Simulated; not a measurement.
# La3RbS2, r2SCAN50: a self-consistent calculation at fixed positions

Program: an electronic-structure code (development build), plane waves with its own PAW datasets. The cell is a known structure type with other elements put in, at an estimated volume. It was generated, and needn't be a real material.

## Input

Lengths are in Å, energies in eV and positions fractional. Keys for the starting density, mixing and convergence are left out.

```yaml
crystal:
  lattice:
    - [6.491083, 0.0, 0.0]
    - [-3.245541, 5.621445, 0.0]
    - [0.0, 0.0, 5.548006]
  atoms:
    - { symbol: La, position: [0.5, 0.0, 0.0] }
    - { symbol: La, position: [0.0, 0.5, 0.0] }
    - { symbol: La, position: [0.5, 0.5, 0.0] }
    - { symbol: Rb, position: [0.0, 0.0, 0.5] }
    - { symbol: S, position: [0.6667, 0.3333, 0.325] }
    - { symbol: S, position: [0.3333, 0.6667, 0.675] }
kpoints:
  mp_grid: { grid: [2, 2, 2], shift: [0, 0, 0] }
magnetization:
  spin_polarized: false
scf:
  occupations: { method: fermi_dirac }
hamiltonian:
  pseudopotentials: { kind: paw }
  xc: r2scan50
basis:
  ecutwfc: 500
```

## Result

The hybrid ran on the mesh above. Its free energy and density were then corrected to a 3×3×3 mesh, by adding the change that an r2SCAN run showed between the two meshes.

- Free energy: -23884.0597 eV per cell, -3980.6766 eV per atom (its zero depends on the PAW datasets)
- Valence electrons: 54
- k-points at the start of the run: 6
- Spin: not polarised

Electrons near each atom are the smooth valence density's integral over a sphere (radii in Å: La 1.40, Rb 1.40, S 1.32). The spheres may overlap, only waves up to 11 Å⁻¹ are summed, and the values aren't ionic charges.

| Atom | Electrons |
|---|---|
| La 1 | 8.42 |
| La 2 | 8.42 |
| La 3 | 8.43 |
| Rb 4 | 7.46 |
| S 5 | 5.61 |
| S 6 | 5.61 |

Long-wave Fourier components of the smooth valence density, as its integral over the cell times exp(-iG·r), in electrons:

| h k l | d, Å | Re | Im |
|---|---|---|---|
| 0 1 0 | 5.621 | -5.89 | 0.00 |
| 1 0 0 | 5.621 | -5.89 | 0.00 |
| 1 -1 0 | 5.621 | -5.84 | 0.00 |
| 0 0 1 | 5.548 | 12.6 | 0.00 |
| 0 1 1 | 3.949 | -15.6 | 0.00 |
| 0 1 -1 | 3.949 | -3.53 | 0.00 |
| 1 0 1 | 3.949 | -3.53 | 0.00 |
| 1 0 -1 | 3.949 | -15.6 | 0.00 |
| 1 -1 1 | 3.949 | -15.6 | 0.00 |
| 1 -1 -1 | 3.949 | -3.48 | 0.00 |
| 1 1 0 | 3.245 | 6.66 | 0.00 |
| 1 -2 0 | 3.245 | 6.75 | 0.00 |
| 2 -1 0 | 3.245 | 6.75 | 0.00 |
| 0 2 0 | 2.811 | 11.7 | 0.00 |

This state isn't known to be the ground state.
